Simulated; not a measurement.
# KSmS2, revPBE with spin-orbit coupling: a self-consistent calculation at fixed positions

Program: an electronic-structure code (development build), plane waves with its own PAW datasets. The cell is strained, with displaced atoms. It was generated, and needn't be a real material.

## Input

Lengths are in Å, energies in eV and positions fractional. Keys for the starting density, mixing and convergence are left out.

```yaml
crystal:
  lattice:
    - [1.978678, 3.537815, -0.002517]
    - [-2.194549, 3.662448, -0.042712]
    - [0.143181, -2.446359, 7.256995]
  atoms:
    - { symbol: K, position: [0.06865, 0.931724, 0.004734] }
    - { symbol: Sm, position: [0.525942, 0.486208, 0.512736], spin: 5, spin_axis: [0.01869, -0.31939, 0.94744] }
    - { symbol: S, position: [0.168191, 0.316383, 0.723714] }
    - { symbol: S, position: [0.754028, 0.799731, 0.286115] }
kpoints:
  mp_grid: { grid: [5, 5, 3], shift: [0.5, 0.5, 0.5] }
magnetization:
  noncollinear: true
  spin_orbit: true
scf:
  occupations: { method: fermi_dirac }
hamiltonian:
  pseudopotentials: { kind: paw_fr }
  xc: revpbe
basis:
  ecutwfc: 420
```

## Result

- Free energy: -11616.9321 eV per cell, -2904.2330 eV per atom (its zero depends on the PAW datasets)
- Energy extrapolated to zero smearing: -11616.8363 eV per cell
- Valence electrons: 37
- k-points at the start of the run: 75
- Spin: spinor wavefunctions
- Total spin moment of the cell: about (4.2, 0.9, 2.5) μB

Electrons near each atom are the smooth valence density's integral over a sphere (radii in Å: K 1.40, Sm 1.40, S 1.32). The spheres may overlap, only waves up to 11 Å⁻¹ are summed, and the values aren't ionic charges. The spin moments are the program's own, under a smooth weight round each atom that overlaps its neighbours', so an atom can show some of a neighbour's spin and they needn't add up to the total.

| Atom | Electrons | Spin moment (x, y, z), μB |
|---|---|---|
| K 1 | 7.90 | -0.01, 0.00, 0.00 |
| Sm 2 | 13.66 | 4.20, 0.87, 2.45 |
| S 3 | 5.41 | -0.08, -0.02, -0.04 |
| S 4 | 5.33 | -0.10, -0.02, -0.06 |

Long-wave Fourier components of the smooth valence density, as its integral over the cell times exp(-iG·r), in electrons:

| h k l | d, Å | Re | Im |
|---|---|---|---|
| 0 0 1 | 7.240 | -8.13 | 0.92 |
| 0 1 0 | 3.636 | -5.11 | 1.68 |
| 0 0 2 | 3.620 | 9.32 | -1.57 |
| 1 1 -1 | 3.554 | -4.33 | 0.14 |
| 0 1 -1 | 3.529 | 8.68 | 6.44 |
| 1 0 0 | 3.476 | -2.69 | -0.34 |
| 1 1 0 | 3.401 | 8.91 | 0.02 |
| 1 0 -1 | 3.335 | 8.48 | -4.73 |
| 0 1 1 | 3.027 | 18.5 | -0.10 |
| 1 1 -2 | 3.014 | 19.2 | 0.69 |
| 1 0 1 | 2.965 | 17.4 | -3.25 |
| 0 1 -2 | 2.850 | -1.70 | -0.42 |
| 1 1 1 | 2.754 | -1.38 | 0.79 |
| 1 0 -2 | 2.719 | -3.06 | -1.45 |

This state isn't known to be the ground state. An open f shell has many self-consistent states, and a run often ends in a higher one.
